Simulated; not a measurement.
# EuCe, PBE: a self-consistent calculation at fixed positions

Program: an electronic-structure code (development build), plane waves with its own PAW datasets. The cell is a known structure type with other elements put in, then strained and with its atoms displaced. It was generated, and needn't be a real material.

## Input

Lengths are in Å, energies in eV and positions fractional. Keys for the starting density, mixing and convergence are left out.

```yaml
crystal:
  lattice:
    - [3.932166, -0.000131, 0.040439]
    - [-0.000131, 3.929247, 0.056087]
    - [0.040439, 0.056087, 4.015908]
  atoms:
    - { symbol: Eu, position: [0.488864, 0.422954, 0.530973] }
    - { symbol: Ce, position: [0.900018, 0.948513, 0.986332] }
kpoints:
  mp_grid: { grid: [5, 5, 5], shift: [0.0, 0.5, 0.0] }
magnetization:
  spin_polarized: false
scf:
  occupations: { method: fermi_dirac }
  lower_state_search: "off"
hamiltonian:
  pseudopotentials: { kind: paw }
  xc: pbe
basis:
  ecutwfc: 420
```

## Result

- Free energy: -15335.2242 eV per cell, -7667.6121 eV per atom (its zero depends on the PAW datasets)
- Energy extrapolated to zero smearing: -15334.7759 eV per cell
- Valence electrons: 29
- k-points at the start of the run: 63
- Spin: not polarised

Electrons near each atom are the smooth valence density's integral over a sphere (radii in Å: Eu 1.40, Ce 1.40). The spheres may overlap, only waves up to 11 Å⁻¹ are summed, and the values aren't ionic charges.

| Atom | Electrons |
|---|---|
| Eu 1 | 14.89 |
| Ce 2 | 9.44 |

Long-wave Fourier components of the smooth valence density, as its integral over the cell times exp(-iG·r), in electrons:

| h k l | d, Å | Re | Im |
|---|---|---|---|
| 0 0 1 | 4.014 | -4.98 | 2.92 |
| 1 0 0 | 3.932 | -6.44 | 3.10 |
| 0 1 0 | 3.928 | -4.16 | -3.41 |
| 0 1 1 | 2.848 | 12.5 | 4.25 |
| 1 0 1 | 2.838 | 12.1 | 1.54 |
| 1 0 -1 | 2.781 | 12.0 | 4.36 |
| 1 -1 0 | 2.780 | 11.9 | -2.40 |
| 1 1 0 | 2.778 | 9.85 | 7.88 |
| 0 1 -1 | 2.769 | 10.7 | 6.47 |
| 1 1 1 | 2.322 | -5.53 | -0.30 |
| 1 -1 -1 | 2.291 | -4.56 | 2.14 |
| 1 -1 1 | 2.279 | -3.56 | 5.02 |
| 1 1 -1 | 2.248 | -3.59 | -2.97 |
| 0 0 2 | 2.007 | 7.12 | -2.01 |

This state isn't known to be the ground state.
